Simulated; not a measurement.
# Mg2Fe4O8, PBE: a self-consistent calculation at fixed positions

Program: an electronic-structure code (development build), plane waves with its own PAW datasets. The cell is disordered. It was generated, and needn't be a real material.

## Input

Lengths are in Å, energies in eV and positions fractional. Keys for the starting density, mixing and convergence are left out.

```yaml
crystal:
  lattice:
    - [5.396538, -0.593443, 0.322283]
    - [-0.541946, 5.849935, -1.219608]
    - [0.313767, -0.053011, 4.999786]
  atoms:
    - { symbol: Mg, position: [0.930908, 0.631123, 0.240971] }
    - { symbol: Mg, position: [0.483335, 0.853081, 0.243754] }
    - { symbol: Fe, position: [0.798638, 0.963345, 0.810225] }
    - { symbol: Fe, position: [0.851107, 0.244831, 0.458185] }
    - { symbol: Fe, position: [0.574901, 0.348117, 0.927976] }
    - { symbol: Fe, position: [0.377878, 0.292614, 0.453005] }
    - { symbol: O, position: [0.150287, 0.914914, 0.552174] }
    - { symbol: O, position: [0.102156, 0.005938, 0.245068] }
    - { symbol: O, position: [0.233414, 0.618991, 0.509321] }
    - { symbol: O, position: [0.537581, 0.625516, 0.715821] }
    - { symbol: O, position: [0.396448, 0.867036, 0.722023] }
    - { symbol: O, position: [0.029412, 0.278789, 0.041253] }
    - { symbol: O, position: [0.214104, 0.622688, 0.865537] }
    - { symbol: O, position: [0.232842, 0.076255, 0.928604] }
kpoints:
  mp_grid: { grid: [4, 3, 4], shift: [0.5, 0.5, 0.0] }
magnetization:
  spin_polarized: false
scf:
  occupations: { method: fermi_dirac }
  lower_state_search: "off"
hamiltonian:
  pseudopotentials: { kind: paw }
  xc: pbe
basis:
  ecutwfc: 420
```

## Result

- Free energy: -26275.7305 eV per cell, -1876.8379 eV per atom (its zero depends on the PAW datasets)
- Energy extrapolated to zero smearing: -26275.3374 eV per cell
- Valence electrons: 132
- k-points at the start of the run: 24
- Spin: not polarised

Electrons near each atom are the smooth valence density's integral over a sphere (radii in Å: Mg 1.40, Fe 1.40, O 0.95). The spheres may overlap, only waves up to 11 Å⁻¹ are summed, and the values aren't ionic charges.

| Atom | Electrons |
|---|---|
| Mg 1 | 9.08 |
| Mg 2 | 8.98 |
| Fe 3 | 15.35 |
| Fe 4 | 15.31 |
| Fe 5 | 15.27 |
| Fe 6 | 15.32 |
| O 7 | 5.52 |
| O 8 | 5.50 |
| O 9 | 5.51 |
| O 10 | 5.47 |
| O 11 | 5.50 |
| O 12 | 5.44 |
| O 13 | 5.43 |
| O 14 | 5.44 |

Long-wave Fourier components of the smooth valence density, as its integral over the cell times exp(-iG·r), in electrons:

| h k l | d, Å | Re | Im |
|---|---|---|---|
| 0 1 0 | 5.751 | 7.48 | -13.2 |
| 1 0 0 | 5.302 | -5.22 | -2.28 |
| 0 0 1 | 4.873 | -7.00 | 6.40 |
| 1 -1 0 | 4.322 | 0.21 | 0.57 |
| 0 1 -1 | 4.147 | 5.46 | -0.46 |
| 1 0 1 | 3.741 | -8.17 | -2.78 |
| 1 -1 1 | 3.647 | -4.02 | 2.01 |
| 1 1 0 | 3.579 | 17.4 | 4.02 |
| 1 0 -1 | 3.452 | 2.73 | 19.4 |
| 0 1 1 | 3.399 | -2.62 | 9.82 |
| 1 1 -1 | 2.985 | 8.43 | -15.6 |
| 1 -1 -1 | 2.935 | 14.0 | -11.5 |
| 0 2 0 | 2.876 | -12.0 | 13.0 |
| 1 1 1 | 2.793 | -14.1 | 15.1 |

This state isn't known to be the ground state.
